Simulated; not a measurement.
# CeSe2Ni2, r2SCANh: a self-consistent calculation at fixed positions

Program: an electronic-structure code (development build), plane waves with its own PAW datasets. The cell is a known structure type with other elements put in, at an estimated volume. It was generated, and needn't be a real material.

## Input

Lengths are in Å, energies in eV and positions fractional. Keys for the starting density, mixing and convergence are left out.

```yaml
crystal:
  lattice:
    - [0.0, 4.472, 0.0]
    - [4.472, 0.0, 0.0]
    - [2.236, 2.236, -5.111145]
  atoms:
    - { symbol: Ce, position: [0.0, 0.0, 0.0] }
    - { symbol: Se, position: [0.371, 0.371, 0.258] }
    - { symbol: Se, position: [0.629, 0.629, 0.742] }
    - { symbol: Ni, position: [0.75, 0.25, 0.5] }
    - { symbol: Ni, position: [0.25, 0.75, 0.5] }
kpoints:
  mp_grid: { grid: [3, 3, 2], shift: [0, 0, 0] }
magnetization:
  spin_polarized: false
scf:
  occupations: { method: gaussian, width: 0.1145 }
hamiltonian:
  pseudopotentials: { kind: paw }
  xc: r2scanh
basis:
  ecutwfc: 500
```

## Result

The hybrid ran on the mesh above. Its free energy and density were then corrected to a 5×5×4 mesh, by adding the change that an r2SCAN run showed between the two meshes.

- Free energy: -29234.9420 eV per cell, -5846.9884 eV per atom (its zero depends on the PAW datasets)
- Valence electrons: 80
- Spin: not polarised

Electrons near each atom are the smooth valence density's integral over a sphere (radii in Å: Ce 1.40, Se 1.40, Ni 1.38). The spheres may overlap, only waves up to 11 Å⁻¹ are summed, and the values aren't ionic charges.

| Atom | Electrons |
|---|---|
| Ce 1 | 9.08 |
| Se 2 | 15.11 |
| Se 3 | 15.11 |
| Ni 4 | 17.50 |
| Ni 5 | 17.50 |

Long-wave Fourier components of the smooth valence density, as its integral over the cell times exp(-iG·r), in electrons:

| h k l | d, Å | Re | Im |
|---|---|---|---|
| 0 0 1 | 5.111 | -25.7 | 0.00 |
| 0 1 0 | 4.097 | -10.9 | 0.00 |
| 0 1 1 | 4.097 | -10.8 | 0.00 |
| 1 0 0 | 4.097 | -10.9 | 0.00 |
| 1 0 1 | 4.097 | -10.8 | 0.00 |
| 1 1 1 | 3.162 | -0.68 | 0.00 |
| 1 -1 0 | 3.162 | -0.67 | 0.00 |
| 0 1 -1 | 2.710 | 19.0 | 0.00 |
| 1 0 -1 | 2.710 | 19.0 | 0.00 |
| 0 1 2 | 2.710 | 19.1 | 0.00 |
| 1 0 2 | 2.710 | 19.1 | 0.00 |
| 1 1 0 | 2.689 | 28.6 | 0.00 |
| 1 -1 1 | 2.689 | 28.6 | 0.00 |
| 1 -1 -1 | 2.689 | 28.6 | 0.00 |

This state isn't known to be the ground state.
